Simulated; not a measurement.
# Mg4Pt2Si2, PBE: a self-consistent calculation at fixed positions

Program: an electronic-structure code (development build), plane waves with its own PAW datasets. The cell is strained, with displaced atoms. It was generated, and needn't be a real material.

## Input

Lengths are in Å, energies in eV and positions fractional. Keys for the starting density, mixing and convergence are left out.

```yaml
crystal:
  lattice:
    - [2.089271, 3.603913, 0.001177]
    - [-2.050767, 3.581683, -0.036204]
    - [0.075061, -0.040608, 8.206262]
  atoms:
    - { symbol: Mg, position: [0.353623, 0.303252, 0.580315] }
    - { symbol: Mg, position: [0.646291, 0.680721, 0.071881] }
    - { symbol: Mg, position: [0.343176, 0.317985, 0.924413] }
    - { symbol: Mg, position: [0.687575, 0.65247, 0.420712] }
    - { symbol: Pt, position: [0.333958, 0.364643, 0.249536] }
    - { symbol: Pt, position: [0.674346, 0.661524, 0.749032] }
    - { symbol: Si, position: [0.99382, 0.029094, 0.263932] }
    - { symbol: Si, position: [0.971092, 0.029266, 0.745754] }
kpoints:
  mp_grid: { grid: [5, 5, 3], shift: [0.0, 0.0, 0.5] }
magnetization:
  spin_polarized: false
scf:
  occupations: { method: fermi_dirac }
  lower_state_search: "off"
hamiltonian:
  pseudopotentials: { kind: paw }
  xc: pbe
basis:
  ecutwfc: 420
```

## Result

- Free energy: -34016.6128 eV per cell, -4252.0766 eV per atom (its zero depends on the PAW datasets)
- Energy extrapolated to zero smearing: -34016.5723 eV per cell
- Valence electrons: 84
- k-points at the start of the run: 38
- Spin: not polarised

Electrons near each atom are the smooth valence density's integral over a sphere (radii in Å: Mg 1.40, Pt 1.40, Si 1.40). The spheres may overlap, only waves up to 11 Å⁻¹ are summed, and the values aren't ionic charges.

| Atom | Electrons |
|---|---|
| Mg 1 | 9.33 |
| Mg 2 | 9.29 |
| Mg 3 | 9.33 |
| Mg 4 | 9.36 |
| Pt 5 | 17.42 |
| Pt 6 | 17.47 |
| Si 7 | 3.77 |
| Si 8 | 3.84 |

Long-wave Fourier components of the smooth valence density, as the integral over the cell of the density times exp(-iG·r), in electrons:

| h k l | d, Å | Re | Im |
|---|---|---|---|
| 0 0 1 | 8.205 | -0.11 | 0.26 |
| 0 0 2 | 4.103 | -13.0 | 0.16 |
| 1 0 0 | 3.604 | -25.4 | 1.39 |
| 1 1 0 | 3.592 | -23.2 | 0.53 |
| 0 1 0 | 3.570 | -25.0 | -0.37 |
| 1 0 1 | 3.313 | -10.9 | -1.37 |
| 1 1 -1 | 3.303 | -9.09 | 2.59 |
| 0 1 -1 | 3.299 | 6.77 | -1.61 |
| 1 0 -1 | 3.286 | 7.90 | -0.95 |
| 1 1 1 | 3.279 | 9.67 | -2.78 |
| 0 1 1 | 3.249 | -6.23 | 3.16 |
| 0 0 3 | 2.735 | 1.91 | 0.06 |
| 1 0 2 | 2.722 | -1.37 | 1.83 |
| 0 1 -2 | 2.721 | 3.61 | 0.41 |

This state isn't known to be the ground state.
